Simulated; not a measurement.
# Li4C4N4, PBE: a self-consistent calculation at fixed positions

Program: an electronic-structure code (development build), plane waves with its own PAW datasets. The cell is disordered. It was generated, and needn't be a real material.

## Input

Lengths are in Å, energies in eV and positions fractional. Keys for the starting density, mixing and convergence are left out.

```yaml
crystal:
  lattice:
    - [6.210222, -0.692311, 0.235134]
    - [-0.423107, 6.271699, -0.70619]
    - [-0.569838, 0.35578, 5.729375]
  atoms:
    - { symbol: Li, position: [0.502246, 0.510113, 0.119844] }
    - { symbol: Li, position: [0.708041, 0.478133, 0.630422] }
    - { symbol: Li, position: [0.214071, 0.678831, 0.722667] }
    - { symbol: Li, position: [0.928783, 0.081252, 0.759903] }
    - { symbol: C, position: [0.09304, 0.540335, 0.262339] }
    - { symbol: C, position: [0.764795, 0.012247, 0.19349] }
    - { symbol: C, position: [0.276729, 0.277796, 0.523838] }
    - { symbol: C, position: [0.092287, 0.923005, 0.364182] }
    - { symbol: "N", position: [0.897328, 0.727536, 0.015048] }
    - { symbol: "N", position: [0.319253, 0.082111, 0.090285] }
    - { symbol: "N", position: [0.486993, 0.073847, 0.747463] }
    - { symbol: "N", position: [0.459104, 0.882802, 0.392978] }
kpoints:
  mp_grid: { grid: [3, 3, 3], shift: [0.0, 0.5, 0.5] }
magnetization:
  spin_polarized: false
scf:
  occupations: { method: fermi_dirac }
  lower_state_search: "off"
hamiltonian:
  pseudopotentials: { kind: paw }
  xc: pbe
basis:
  ecutwfc: 420
```

## Result

- Free energy: -3323.6694 eV per cell, -276.9725 eV per atom (its zero depends on the PAW datasets)
- Energy extrapolated to zero smearing: -3323.5341 eV per cell
- Valence electrons: 48
- k-points at the start of the run: 14
- Spin: not polarised

Electrons near each atom are the smooth valence density's integral over a sphere (radii in Å: Li 1.40, C 1.06, N 1.02). The spheres may overlap, only waves up to 11 Å⁻¹ are summed, and the values aren't ionic charges.

| Atom | Electrons |
|---|---|
| Li 1 | 2.25 |
| Li 2 | 2.23 |
| Li 3 | 2.28 |
| Li 4 | 2.24 |
| C 5 | 2.93 |
| C 6 | 2.89 |
| C 7 | 2.96 |
| C 8 | 2.93 |
| N 9 | 4.25 |
| N 10 | 4.12 |
| N 11 | 4.17 |
| N 12 | 4.14 |

Long-wave Fourier components of the smooth valence density, as its integral over the cell times exp(-iG·r), in electrons:

| h k l | d, Å | Re | Im |
|---|---|---|---|
| 0 1 0 | 6.212 | 9.68 | 2.91 |
| 1 0 0 | 6.132 | -2.00 | -5.70 |
| 0 0 1 | 5.746 | -0.06 | -5.00 |
| 1 -1 0 | 4.831 | -1.68 | -6.64 |
| 1 0 -1 | 4.363 | 4.77 | 6.82 |
| 0 1 -1 | 4.342 | -4.03 | 3.05 |
| 0 1 1 | 4.104 | 4.38 | 1.05 |
| 1 0 1 | 4.041 | 0.60 | 2.14 |
| 1 1 0 | 4.011 | -6.79 | 3.59 |
| 1 -1 -1 | 3.728 | 1.21 | -2.69 |
| 1 -1 1 | 3.668 | 5.05 | -5.76 |
| 1 1 -1 | 3.431 | -1.58 | 2.60 |
| 1 1 1 | 3.163 | -2.01 | 5.05 |
| 0 2 0 | 3.106 | 7.23 | -4.68 |

This state isn't known to be the ground state.
